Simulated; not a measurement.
# As7Cd8, a composed functional: a self-consistent calculation at fixed positions

Program: an electronic-structure code (development build), plane waves with its own PAW datasets. The cell is a crystal's, with a point defect. It was generated, and needn't be a real material.

## Input

Lengths are in Å, energies in eV and positions fractional. Keys for the starting density, mixing and convergence are left out.

```yaml
crystal:
  lattice:
    - [6.309827, -0.071483, -0.055395]
    - [-0.091673, 7.972487, -0.010232]
    - [-0.073792, -0.010628, 8.17169]
  atoms:
    - { symbol: As, position: [0.140817, 0.096674, 0.096558] }
    - { symbol: As, position: [0.354789, 0.923812, 0.599736] }
    - { symbol: As, position: [0.590128, 0.419294, 0.901493] }
    - { symbol: As, position: [0.861972, 0.587998, 0.400674] }
    - { symbol: As, position: [0.851075, 0.907418, 0.904895] }
    - { symbol: As, position: [0.350348, 0.535545, 0.100308] }
    - { symbol: As, position: [0.163256, 0.383945, 0.637612] }
    - { symbol: Cd, position: [0.519719, 0.599504, 0.620156] }
    - { symbol: Cd, position: [0.912127, 0.361168, 0.16099] }
    - { symbol: Cd, position: [0.071849, 0.860082, 0.366716] }
    - { symbol: Cd, position: [0.439399, 0.073608, 0.857149] }
    - { symbol: Cd, position: [0.468735, 0.367971, 0.393303] }
    - { symbol: Cd, position: [0.028582, 0.609803, 0.901458] }
    - { symbol: Cd, position: [0.945301, 0.08598, 0.633289] }
    - { symbol: Cd, position: [0.57692, 0.876084, 0.12094] }
kpoints:
  mp_grid: { grid: [3, 3, 3], shift: [0.5, 0.0, 0.5] }
magnetization:
  spin_polarized: false
scf:
  occupations: { method: methfessel_paxton, width: 0.0241 }
  lower_state_search: "off"
hamiltonian:
  pseudopotentials: { kind: paw }
  xc:
    exchange: { pbe: { weight: 1.0, kappa: 0.606, mu: 0.2751 } }
    correlation: lda
basis:
  ecutwfc: 420
```

## Result

- Free energy: -101161.0953 eV per cell, -6744.0730 eV per atom (its zero depends on the PAW datasets)
- Energy extrapolated to zero smearing: -101161.0951 eV per cell
- Valence electrons: 265
- k-points at the start of the run: 14
- Spin: not polarised

Electrons near each atom are the smooth valence density's integral over a sphere (radii in Å: As 1.40, Cd 1.40). The spheres may overlap, only waves up to 11 Å⁻¹ are summed, and the values aren't ionic charges.

| Atom | Electrons |
|---|---|
| As 1 | 13.90 |
| As 2 | 14.03 |
| As 3 | 14.00 |
| As 4 | 13.94 |
| As 5 | 14.03 |
| As 6 | 14.01 |
| As 7 | 13.85 |
| Cd 8 | 18.77 |
| Cd 9 | 18.74 |
| Cd 10 | 18.77 |
| Cd 11 | 18.82 |
| Cd 12 | 18.70 |
| Cd 13 | 18.74 |
| Cd 14 | 18.69 |
| Cd 15 | 18.72 |

Long-wave Fourier components of the smooth valence density, as its integral over the cell times exp(-iG·r), in electrons:

| h k l | d, Å | Re | Im |
|---|---|---|---|
| 0 0 1 | 8.171 | 11.1 | 8.48 |
| 0 1 0 | 7.971 | -8.90 | 4.80 |
| 1 0 0 | 6.308 | 2.71 | -10.4 |
| 0 1 -1 | 5.714 | 5.49 | -15.1 |
| 0 1 1 | 5.697 | 10.8 | 10.5 |
| 1 0 -1 | 5.037 | -6.53 | 23.1 |
| 1 -1 0 | 5.002 | 20.2 | -8.76 |
| 1 0 1 | 4.950 | 3.25 | -0.52 |
| 1 1 0 | 4.892 | 4.13 | -5.92 |
| 1 -1 -1 | 4.290 | -15.5 | 8.39 |
| 1 -1 1 | 4.243 | -31.0 | 13.7 |
| 1 1 -1 | 4.227 | -21.2 | 14.3 |
| 1 1 1 | 4.169 | -37.1 | 5.99 |
| 0 0 2 | 4.085 | 18.6 | -12.0 |

This state isn't known to be the ground state.
